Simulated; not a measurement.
# Hf2Ge4, a composed functional: a self-consistent calculation at fixed positions

Program: an electronic-structure code (development build), plane waves with its own PAW datasets. The cell is a slab in vacuum. It was generated, and needn't be a real material.

## Input

Lengths are in Å, energies in eV and positions fractional. Keys for the starting density, mixing and convergence are left out.

```yaml
crystal:
  lattice:
    - [3.957799, 0.0, 0.0]
    - [-0.080789, -9.409497, 0.0]
    - [0.0, 0.0, 19.26359904]
  atoms:
    - { symbol: Hf, position: [0.79373, 0.961745, 0.53944892] }
    - { symbol: Hf, position: [0.239363, 0.211993, 0.44709942] }
    - { symbol: Ge, position: [0.746217, 0.687001, 0.53612016] }
    - { symbol: Ge, position: [0.304381, 0.561848, 0.44893456] }
    - { symbol: Ge, position: [0.728714, 0.320504, 0.55875328] }
    - { symbol: Ge, position: [0.232019, 0.924613, 0.44124673] }
kpoints:
  mp_grid: { grid: [5, 2, 1], shift: [0.0, 0.0, 0.0] }
magnetization:
  spin_polarized: false
scf:
  occupations: { method: fermi_dirac }
  lower_state_search: "off"
hamiltonian:
  pseudopotentials: { kind: paw }
  xc: { exchange: r2scan, correlation: pbe }
efield:
  axis: 3
  dipole_correction: true
  amplitude: -0.122
basis:
  ecutwfc: 500
```

## Result

- Free energy: -48662.3891 eV per cell, -8110.3982 eV per atom (its zero depends on the PAW datasets)
- Energy extrapolated to zero smearing: -48662.3045 eV per cell
- Valence electrons: 108
- k-points at the start of the run: 6
- Spin: not polarised

Electrons near each atom are the smooth valence density's integral over a sphere (radii in Å: Hf 1.40, Ge 1.40). The spheres may overlap, only waves up to 11 Å⁻¹ are summed, and the values aren't ionic charges.

| Atom | Electrons |
|---|---|
| Hf 1 | 23.78 |
| Hf 2 | 23.59 |
| Ge 3 | 12.69 |
| Ge 4 | 12.45 |
| Ge 5 | 12.49 |
| Ge 6 | 12.89 |

Long-wave Fourier components of the smooth valence density, as its integral over the cell times exp(-iG·r), in electrons:

| h k l | d, Å | Re | Im |
|---|---|---|---|
| 0 0 1 | 19.264 | -102 | -3.30 |
| 0 0 2 | 9.632 | 83.9 | 5.60 |
| 0 1 0 | 9.409 | 18.4 | -6.58 |
| 0 1 1 | 8.455 | -21.2 | 5.76 |
| 0 1 -1 | 8.455 | -13.9 | 5.41 |
| 0 1 2 | 6.731 | 22.2 | -3.61 |
| 0 1 -2 | 6.731 | 7.97 | -2.12 |
| 0 0 3 | 6.421 | -58.6 | -6.23 |
| 0 1 3 | 5.304 | -21.7 | 1.02 |
| 0 1 -3 | 5.304 | -1.38 | -2.86 |
| 0 0 4 | 4.816 | 30.4 | 4.98 |
| 0 2 0 | 4.705 | -0.41 | 2.23 |
| 0 2 1 | 4.570 | -5.90 | -0.99 |
| 0 2 -1 | 4.570 | 6.19 | -2.63 |

This state isn't known to be the ground state.
